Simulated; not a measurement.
# CoMn, revPBE: a self-consistent calculation at fixed positions

Program: an electronic-structure code (development build), plane waves with its own PAW datasets. The cell is a known structure type with other elements put in, at an estimated volume. It was generated, and needn't be a real material.

## Input

Lengths are in Å, energies in eV and positions fractional. Keys for the starting density, mixing and convergence are left out.

```yaml
crystal:
  lattice:
    - [2.63625915, 0.0, 0.0]
    - [-1.31812958, 2.2830674, 0.0]
    - [0.0, 0.0, 4.27073983]
  atoms:
    - { symbol: Co, position: [0.333333333, 0.666666667, 0.25], spin: 1.82, spin_axis: [0.0, 0.0, 1.0] }
    - { symbol: Mn, position: [0.666666667, 0.333333333, 0.75], spin: 2.73, spin_axis: [0.79616, 0.0, 0.60509] }
kpoints:
  mp_grid: { grid: [8, 8, 4], shift: [0.0, 0.0, 0.5] }
magnetization:
  noncollinear: true
  spin_orbit: false
scf:
  occupations: { method: fermi_dirac }
hamiltonian:
  pseudopotentials: { kind: paw }
  xc: revpbe
basis:
  ecutwfc: 420
```

## Result

The moments were held by a constraint that the input above leaves out: spin_locking {"lock_directions": true}.

- Free energy: -9031.2473 eV per cell, -4515.6237 eV per atom (its zero depends on the PAW datasets)
- Energy extrapolated to zero smearing: -9031.1887 eV per cell
- Valence electrons: 32
- k-points at the start of the run: 20
- Spin: spinor wavefunctions
- Total spin moment of the cell: about (2.5, 0.0, 3.5) μB

Electrons near each atom are the smooth valence density's integral over a sphere (radii in Å: Co 1.39, Mn 1.40). The spheres may overlap, only waves up to 11 Å⁻¹ are summed, and the values aren't ionic charges. The spin moments are the program's own, under a smooth weight round each atom that overlaps its neighbours', so an atom can show some of a neighbour's spin and they needn't add up to the total.

| Atom | Electrons | Spin moment (x, y, z), μB |
|---|---|---|
| Co 1 | 16.65 | 0.04, 0.00, 1.66 |
| Mn 2 | 14.62 | 2.33, 0.00, 1.78 |

Long-wave Fourier components of the smooth valence density, as its integral over the cell times exp(-iG·r), in electrons:

| h k l | d, Å | Re | Im |
|---|---|---|---|
| 0 0 1 | 4.271 | 0.00 | -2.17 |
| 0 1 0 | 2.283 | -9.54 | 1.85 |
| 1 0 0 | 2.283 | -9.54 | -1.85 |
| 1 -1 0 | 2.283 | -9.54 | 1.85 |
| 0 0 2 | 2.135 | -18.0 | 0.00 |
| 0 1 1 | 2.013 | 14.8 | 1.00 |
| 0 1 -1 | 2.013 | -14.8 | -1.00 |
| 1 -1 1 | 2.013 | 14.8 | 1.00 |
| 1 -1 -1 | 2.013 | -14.8 | -1.00 |
| 1 0 1 | 2.013 | -14.8 | 1.00 |
| 1 0 -1 | 2.013 | 14.8 | -1.00 |
| 0 1 2 | 1.560 | 6.51 | -1.62 |
| 0 1 -2 | 1.560 | 6.51 | -1.62 |
| 1 0 2 | 1.560 | 6.51 | 1.62 |
